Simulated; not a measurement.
# CoKF6, PBE +U: a self-consistent calculation at fixed positions

Program: an electronic-structure code (development build), plane waves with its own PAW datasets. The cell is a known structure type with other elements put in, then strained and with its atoms displaced. It was generated, and needn't be a real material.

## Input

Lengths are in Å, energies in eV and positions fractional. Keys for the starting density, mixing and convergence are left out.

```yaml
crystal:
  lattice:
    - [5.935223, 0.051195, -0.079953]
    - [-3.021006, 1.770091, 4.956263]
    - [2.923275, -5.102011, -0.127818]
  atoms:
    - { symbol: Co, position: [0.022399, 0.066216, 0.984158] }
    - { symbol: K, position: [0.531022, 0.500915, 0.457216] }
    - { symbol: F, position: [0.153931, 0.304601, 0.815176] }
    - { symbol: F, position: [0.810099, 0.298555, 0.366439] }
    - { symbol: F, position: [0.340048, 0.268281, 0.164216] }
    - { symbol: F, position: [0.816014, 0.750792, 0.243816] }
    - { symbol: F, position: [0.273857, 0.72052, 0.626531] }
    - { symbol: F, position: [0.683449, 0.78356, 0.840124] }
kpoints:
  mp_grid: { grid: [4, 4, 4], shift: [0.0, 0.5, 0.0] }
magnetization:
  spin_polarized: false
scf:
  occupations: { method: fermi_dirac }
  lower_state_search: "off"
hamiltonian:
  pseudopotentials: { kind: paw }
  xc: pbe
  hubbard:
    projectors: all-electron-ortho-atomic
    sites: [{ species: Co, l: d, u: 3.12, j: 0.99 }]
basis:
  ecutwfc: 420
```

## Result

- Free energy: -11502.8159 eV per cell, -1437.8520 eV per atom (its zero depends on the PAW datasets)
- Energy extrapolated to zero smearing: -11502.5746 eV per cell
- Valence electrons: 68
- k-points at the start of the run: 32
- Spin: not polarised

Electrons near each atom are the smooth valence density's integral over a sphere (radii in Å: Co 1.39, K 1.40, F 0.96). The spheres may overlap, only waves up to 11 Å⁻¹ are summed, and the values aren't ionic charges.

| Atom | Electrons |
|---|---|
| Co 1 | 16.19 |
| K 2 | 8.46 |
| F 3 | 6.58 |
| F 4 | 6.51 |
| F 5 | 6.57 |
| F 6 | 6.51 |
| F 7 | 6.48 |
| F 8 | 6.52 |

Eigenvalues of the Hubbard occupation matrices (for one spin):

- Co 1 3d: 0.37 0.40 0.89 0.95 0.97

Long-wave Fourier components of the smooth valence density, as its integral over the cell times exp(-iG·r), in electrons:

| h k l | d, Å | Re | Im |
|---|---|---|---|
| 0 1 0 | 4.883 | 1.71 | -5.35 |
| 1 -1 1 | 4.875 | 8.50 | 2.93 |
| 1 0 0 | 4.870 | 9.14 | 0.00 |
| 0 0 1 | 4.785 | 8.51 | -1.25 |
| 0 1 -1 | 4.270 | 27.5 | -11.3 |
| 1 -1 0 | 4.240 | 27.6 | 8.60 |
| 1 0 1 | 4.104 | 27.2 | -2.03 |
| 1 -2 1 | 3.034 | 5.72 | 10.8 |
| 1 0 -1 | 2.984 | 5.86 | -5.29 |
| 1 1 0 | 2.980 | 5.20 | -7.59 |
| 2 -1 1 | 2.966 | 6.13 | 6.78 |
| 1 -1 2 | 2.938 | -1.79 | 7.42 |
| 0 1 1 | 2.931 | 11.1 | -4.20 |
| 0 2 -1 | 2.583 | 2.05 | -7.17 |

This state isn't known to be the ground state.
